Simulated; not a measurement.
# Ni4F2, a composed functional: a self-consistent calculation at fixed positions

Program: an electronic-structure code (development build), plane waves with its own PAW datasets. The cell is a known structure type with other elements put in, at an estimated volume. It was generated, and needn't be a real material.

## Input

Lengths are in Å, energies in eV and positions fractional. Keys for the starting density, mixing and convergence are left out.

```yaml
crystal:
  lattice:
    - [2.887354, 0.0, 0.0]
    - [0.0, 4.660241, 0.0]
    - [0.0, 0.0, 4.395841]
  atoms:
    - { symbol: Ni, position: [0.0, 0.325, 0.261] }
    - { symbol: Ni, position: [0.5, 0.175, 0.761] }
    - { symbol: Ni, position: [0.0, 0.675, 0.739] }
    - { symbol: Ni, position: [0.5, 0.825, 0.239] }
    - { symbol: F, position: [0.0, 0.0, 0.0] }
    - { symbol: F, position: [0.5, 0.5, 0.5] }
kpoints:
  mp_grid: { grid: [6, 4, 4], shift: [0.0, 0.5, 0.5] }
magnetization:
  spin_polarized: false
scf:
  occupations: { method: fermi_dirac }
  lower_state_search: "off"
hamiltonian:
  pseudopotentials: { kind: paw }
  xc: { exchange: { slater: 0.86, rpbe: 0.14 }, correlation: lda }
basis:
  ecutwfc: 420
```

## Result

- Free energy: -24736.6131 eV per cell, -4122.7688 eV per atom (its zero depends on the PAW datasets)
- Energy extrapolated to zero smearing: -24736.3942 eV per cell
- Valence electrons: 86
- k-points at the start of the run: 16
- Spin: not polarised

Electrons near each atom are the smooth valence density's integral over a sphere (radii in Å: Ni 1.38, F 0.96). The spheres may overlap, only waves up to 11 Å⁻¹ are summed, and the values aren't ionic charges.

| Atom | Electrons |
|---|---|
| Ni 1 | 18.00 |
| Ni 2 | 18.00 |
| Ni 3 | 18.00 |
| Ni 4 | 18.00 |
| F 5 | 6.86 |
| F 6 | 6.86 |

Long-wave Fourier components of the smooth valence density, as its integral over the cell times exp(-iG·r), in electrons:

| h k l | d, Å | Re | Im |
|---|---|---|---|
| 0 1 1 | 3.198 | 12.4 | 0.00 |
| 0 1 -1 | 3.198 | 12.4 | 0.00 |
| 1 1 0 | 2.454 | -12.8 | 0.00 |
| 1 -1 0 | 2.454 | -12.8 | 0.00 |
| 1 0 1 | 2.413 | 5.89 | 0.00 |
| 1 0 -1 | 2.413 | 5.89 | 0.00 |
| 0 2 0 | 2.330 | -18.8 | 0.00 |
| 0 0 2 | 2.198 | -36.3 | 0.00 |
| 1 1 1 | 2.143 | -39.5 | 0.00 |
| 1 1 -1 | 2.143 | 39.5 | 0.00 |
| 1 -1 1 | 2.143 | 39.5 | 0.00 |
| 1 -1 -1 | 2.143 | -39.5 | 0.00 |
| 0 2 1 | 2.059 | 34.8 | 0.00 |
| 0 2 -1 | 2.059 | -34.8 | 0.00 |

This state isn't known to be the ground state.
